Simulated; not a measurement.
# Al4Rb2La4, PBE: a self-consistent calculation at fixed positions

Program: an electronic-structure code (development build), plane waves with its own PAW datasets. The cell is a known structure type with other elements put in, at an estimated volume. It was generated, and needn't be a real material.

## Input

Lengths are in Å, energies in eV and positions fractional. Keys for the starting density, mixing and convergence are left out.

```yaml
crystal:
  lattice:
    - [4.340396, 0.0, 0.0]
    - [-2.170198, 3.758894, 0.0]
    - [0.0, 0.0, 17.478539]
  atoms:
    - { symbol: Al, position: [0.6667, 0.3333, 0.006] }
    - { symbol: Al, position: [0.3334, 0.6667, 0.506] }
    - { symbol: Al, position: [0.6667, 0.3333, 0.494] }
    - { symbol: Al, position: [0.3333, 0.6666, 0.994] }
    - { symbol: Rb, position: [0.3333, 0.6667, 0.25] }
    - { symbol: Rb, position: [0.6666, 0.3333, 0.75] }
    - { symbol: La, position: [0.0, 0.0, 0.11982] }
    - { symbol: La, position: [0.0, 0.0, 0.61982] }
    - { symbol: La, position: [0.0, 0.0, 0.38018] }
    - { symbol: La, position: [0.0, 0.0, 0.88018] }
kpoints:
  mp_grid: { grid: [5, 5, 1], shift: [0.0, 0.0, 0.0] }
magnetization:
  spin_polarized: false
scf:
  occupations: { method: fermi_dirac, width: 0.0171 }
  lower_state_search: "off"
hamiltonian:
  pseudopotentials: { kind: paw }
  xc: pbe
basis:
  ecutwfc: 420
```

## Result

- Free energy: -33683.6432 eV per cell, -3368.3643 eV per atom (its zero depends on the PAW datasets)
- Energy extrapolated to zero smearing: -33683.6356 eV per cell
- Valence electrons: 74
- k-points at the start of the run: 13
- Spin: not polarised

Electrons near each atom are the smooth valence density's integral over a sphere (radii in Å: Al 1.40, Rb 1.40, La 1.40). The spheres may overlap, only waves up to 11 Å⁻¹ are summed, and the values aren't ionic charges.

| Atom | Electrons |
|---|---|
| Al 1 | 2.27 |
| Al 2 | 2.27 |
| Al 3 | 2.27 |
| Al 4 | 2.27 |
| Rb 5 | 7.57 |
| Rb 6 | 7.57 |
| La 7 | 8.27 |
| La 8 | 8.27 |
| La 9 | 8.27 |
| La 10 | 8.27 |

Long-wave Fourier components of the smooth valence density, as its integral over the cell times exp(-iG·r), in electrons:

| h k l | d, Å | Re | Im |
|---|---|---|---|
| 0 0 2 | 8.739 | -3.21 | 0.00 |
| 0 0 4 | 4.370 | -8.43 | 0.00 |
| 0 1 0 | 3.759 | 14.5 | 0.00 |
| 1 0 0 | 3.759 | 14.5 | 0.00 |
| 1 -1 0 | 3.759 | 14.5 | 0.00 |
| 0 1 1 | 3.675 | 8.50 | 0.00 |
| 0 1 -1 | 3.675 | -8.50 | 0.00 |
| 1 0 1 | 3.675 | -8.49 | 0.00 |
| 1 0 -1 | 3.675 | 8.50 | 0.00 |
| 1 -1 1 | 3.675 | 8.50 | 0.00 |
| 1 -1 -1 | 3.675 | -8.50 | 0.00 |
| 0 1 2 | 3.453 | 4.40 | 0.00 |
| 0 1 -2 | 3.453 | 4.40 | 0.00 |
| 1 0 2 | 3.453 | 4.40 | 0.00 |

This state isn't known to be the ground state.
